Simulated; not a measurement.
# RhLiO2, a composed functional: a self-consistent calculation at fixed positions

Program: an electronic-structure code (development build), plane waves with its own PAW datasets. The cell is strained, with displaced atoms. It was generated, and needn't be a real material.

## Input

Lengths are in Å, energies in eV and positions fractional. Keys for the starting density, mixing and convergence are left out.

```yaml
crystal:
  lattice:
    - [2.934453, -0.045387, 0.004206]
    - [-1.506532, 2.72714, 0.079267]
    - [-1.47369, 1.072476, 4.834118]
  atoms:
    - { symbol: Rh, position: [0.080951, 0.017053, 0.973925] }
    - { symbol: Li, position: [0.504658, 0.526916, 0.486336] }
    - { symbol: O, position: [0.314172, 0.930471, 0.708059] }
    - { symbol: O, position: [0.786932, 0.200877, 0.249753] }
kpoints:
  mp_grid: { grid: [7, 7, 4], shift: [0.0, 0.5, 0.0] }
magnetization:
  spin_polarized: false
scf:
  occupations: { method: fermi_dirac }
  lower_state_search: "off"
hamiltonian:
  pseudopotentials: { kind: paw }
  xc: { exchange: b88, correlation: none }
basis:
  ecutwfc: 420
```

## Result

- Free energy: -7678.2491 eV per cell, -1919.5623 eV per atom (its zero depends on the PAW datasets)
- Energy extrapolated to zero smearing: -7678.2135 eV per cell
- Valence electrons: 32
- k-points at the start of the run: 99
- Spin: not polarised

Electrons near each atom are the smooth valence density's integral over a sphere (radii in Å: Rh 1.40, Li 1.40, O 0.95). The spheres may overlap, only waves up to 11 Å⁻¹ are summed, and the values aren't ionic charges.

| Atom | Electrons |
|---|---|
| Rh 1 | 16.46 |
| Li 2 | 4.10 |
| O 3 | 5.73 |
| O 4 | 5.62 |

Long-wave Fourier components of the smooth valence density, as the integral over the cell of the density times exp(-iG·r), in electrons:

| h k l | d, Å | Re | Im |
|---|---|---|---|
| 0 0 1 | 4.802 | 9.89 | 1.86 |
| 0 1 0 | 2.625 | 12.5 | -2.87 |
| 1 -1 -1 | 2.581 | 2.20 | -4.85 |
| 0 1 1 | 2.580 | 4.57 | 2.24 |
| 1 0 0 | 2.521 | 5.52 | -4.14 |
| 1 -1 0 | 2.435 | 3.60 | -3.77 |
| 0 0 2 | 2.401 | 2.88 | 1.17 |
| 1 0 -1 | 2.376 | 1.78 | -2.32 |
| 1 -1 -2 | 2.140 | 13.2 | -6.00 |
| 1 0 1 | 2.111 | 14.7 | -3.55 |
| 0 1 -1 | 2.100 | 11.9 | -4.44 |
| 0 1 2 | 2.033 | 2.57 | 1.91 |
| 1 -1 1 | 1.910 | 8.52 | -0.91 |
| 1 0 -2 | 1.878 | 4.29 | -5.29 |

This state isn't known to be the ground state.
